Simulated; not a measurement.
# ScAs6Rb3, a composed functional: a self-consistent calculation at fixed positions

Program: an electronic-structure code (development build), plane waves with its own PAW datasets. The cell is a known structure type with other elements put in, then strained and with its atoms displaced. It was generated, and needn't be a real material.

## Input

Lengths are in Å, energies in eV and positions fractional. Keys for the starting density, mixing and convergence are left out.

```yaml
crystal:
  lattice:
    - [0.003683, 5.059068, 5.049634]
    - [5.060645, -0.001729, 5.055046]
    - [5.055884, 5.059719, 0.003032]
  atoms:
    - { symbol: Sc, position: [0.997444, 0.005901, 0.995766] }
    - { symbol: As, position: [0.780348, 0.227927, 0.22078] }
    - { symbol: As, position: [0.21348, 0.792097, 0.212582] }
    - { symbol: As, position: [0.21909, 0.779081, 0.778659] }
    - { symbol: As, position: [0.775347, 0.222328, 0.784864] }
    - { symbol: As, position: [0.229384, 0.210136, 0.78153] }
    - { symbol: As, position: [0.784747, 0.789141, 0.214633] }
    - { symbol: Rb, position: [0.247589, 0.258061, 0.244715] }
    - { symbol: Rb, position: [0.766918, 0.758898, 0.735383] }
    - { symbol: Rb, position: [0.499295, 0.493416, 0.507673] }
kpoints:
  mp_grid: { grid: [3, 3, 3], shift: [0.0, 0.5, 0.5] }
magnetization:
  spin_polarized: false
scf:
  occupations: { method: gaussian, width: 0.1479 }
  lower_state_search: "off"
hamiltonian:
  pseudopotentials: { kind: paw }
  xc: { exchange: { rpbe: 0.74, b88: 0.26 }, correlation: lda }
basis:
  ecutwfc: 420
```

## Result

- Free energy: -41508.6786 eV per cell, -4150.8679 eV per atom (its zero depends on the PAW datasets)
- Energy extrapolated to zero smearing: -41508.6489 eV per cell
- Valence electrons: 128
- k-points at the start of the run: 14
- Spin: not polarised

Electrons near each atom are the smooth valence density's integral over a sphere (radii in Å: Sc 1.40, As 1.40, Rb 1.40). The spheres may overlap, only waves up to 11 Å⁻¹ are summed, and the values aren't ionic charges.

| Atom | Electrons |
|---|---|
| Sc 1 | 11.54 |
| As 2 | 14.07 |
| As 3 | 14.12 |
| As 4 | 14.08 |
| As 5 | 14.14 |
| As 6 | 14.12 |
| As 7 | 14.14 |
| Rb 8 | 7.51 |
| Rb 9 | 7.51 |
| Rb 10 | 7.76 |

Long-wave Fourier components of the smooth valence density, as its integral over the cell times exp(-iG·r), in electrons:

| h k l | d, Å | Re | Im |
|---|---|---|---|
| 0 1 0 | 5.843 | 18.9 | -1.01 |
| 1 1 1 | 5.840 | 16.8 | -0.16 |
| 0 0 1 | 5.835 | 18.3 | 0.71 |
| 1 0 0 | 5.834 | 18.0 | 0.08 |
| 1 0 1 | 5.060 | 30.4 | -1.87 |
| 0 1 1 | 5.056 | 29.5 | -0.36 |
| 1 1 0 | 5.051 | 30.5 | 1.61 |
| 1 -1 0 | 3.577 | 3.58 | -2.89 |
| 1 2 1 | 3.576 | 3.69 | -0.59 |
| 1 1 2 | 3.576 | 3.59 | 0.08 |
| 0 1 -1 | 3.576 | 4.70 | -0.45 |
| 2 1 1 | 3.574 | 3.69 | -0.17 |
| 1 0 -1 | 3.571 | 3.42 | 0.87 |
| 1 -1 1 | 3.052 | -0.41 | -0.30 |

This state isn't known to be the ground state.
